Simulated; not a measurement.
# Cd2V4Ni8, r2SCAN: a self-consistent calculation at fixed positions

Program: an electronic-structure code (development build), plane waves with its own PAW datasets. The cell is a known structure type with other elements put in, at an estimated volume. It was generated, and needn't be a real material.

## Input

Lengths are in Å, energies in eV and positions fractional. Keys for the starting density, mixing and convergence are left out.

```yaml
crystal:
  lattice:
    - [0.0, 4.587819, 4.587819]
    - [4.587819, 0.0, 4.587819]
    - [4.587819, 4.587819, 0.0]
  atoms:
    - { symbol: Cd, position: [0.0, 0.0, 0.0] }
    - { symbol: Cd, position: [0.25, 0.25, 0.25] }
    - { symbol: V, position: [0.625, 0.625, 0.625] }
    - { symbol: V, position: [0.125, 0.625, 0.625] }
    - { symbol: V, position: [0.625, 0.625, 0.125] }
    - { symbol: V, position: [0.625, 0.125, 0.625] }
    - { symbol: Ni, position: [0.394, 0.394, 0.394] }
    - { symbol: Ni, position: [0.432, 0.856, 0.856] }
    - { symbol: Ni, position: [0.394, 0.394, 0.818] }
    - { symbol: Ni, position: [0.856, 0.432, 0.856] }
    - { symbol: Ni, position: [0.818, 0.394, 0.394] }
    - { symbol: Ni, position: [0.856, 0.856, 0.856] }
    - { symbol: Ni, position: [0.394, 0.818, 0.394] }
    - { symbol: Ni, position: [0.856, 0.856, 0.432] }
kpoints:
  mp_grid: { grid: [4, 4, 4], shift: [0.0, 0.0, 0.0] }
magnetization:
  spin_polarized: false
scf:
  occupations: { method: fermi_dirac, width: 0.0488 }
  lower_state_search: "off"
hamiltonian:
  pseudopotentials: { kind: paw }
  xc: r2scan
basis:
  ecutwfc: 500
```

## Result

- Free energy: -74950.3718 eV per cell, -5353.5980 eV per atom (its zero depends on the PAW datasets)
- Energy extrapolated to zero smearing: -74950.3323 eV per cell
- Valence electrons: 236
- k-points at the start of the run: 8
- Spin: not polarised

Electrons near each atom are the smooth valence density's integral over a sphere (radii in Å: Cd 1.40, V 1.40, Ni 1.38). The spheres may overlap, only waves up to 11 Å⁻¹ are summed, and the values aren't ionic charges.

| Atom | Electrons |
|---|---|
| Cd 1 | 19.14 |
| Cd 2 | 19.14 |
| V 3 | 13.47 |
| V 4 | 13.47 |
| V 5 | 13.47 |
| V 6 | 13.47 |
| Ni 7 | 18.40 |
| Ni 8 | 18.40 |
| Ni 9 | 18.40 |
| Ni 10 | 18.40 |
| Ni 11 | 18.40 |
| Ni 12 | 18.40 |
| Ni 13 | 18.40 |
| Ni 14 | 18.40 |

Long-wave Fourier components of the smooth valence density, as its integral over the cell times exp(-iG·r), in electrons:

| h k l | d, Å | Re | Im |
|---|---|---|---|
| 0 0 1 | 5.298 | -14.7 | 14.7 |
| 0 1 0 | 5.298 | -14.7 | 14.7 |
| 1 0 0 | 5.298 | -14.7 | 14.7 |
| 1 1 1 | 5.298 | -14.7 | -14.7 |
| 0 1 -1 | 3.244 | 34.7 | 0.00 |
| 1 0 -1 | 3.244 | 34.7 | 0.00 |
| 1 1 2 | 3.244 | 34.7 | 0.00 |
| 1 2 1 | 3.244 | 34.7 | 0.00 |
| 1 -1 0 | 3.244 | 34.7 | 0.00 |
| 2 1 1 | 3.244 | 34.7 | 0.00 |
| 0 1 2 | 2.767 | 18.9 | 18.9 |
| 0 2 1 | 2.767 | 18.9 | 18.9 |
| 1 0 2 | 2.767 | 18.9 | 18.9 |
| 1 1 -1 | 2.767 | 18.9 | -18.9 |

This state isn't known to be the ground state.
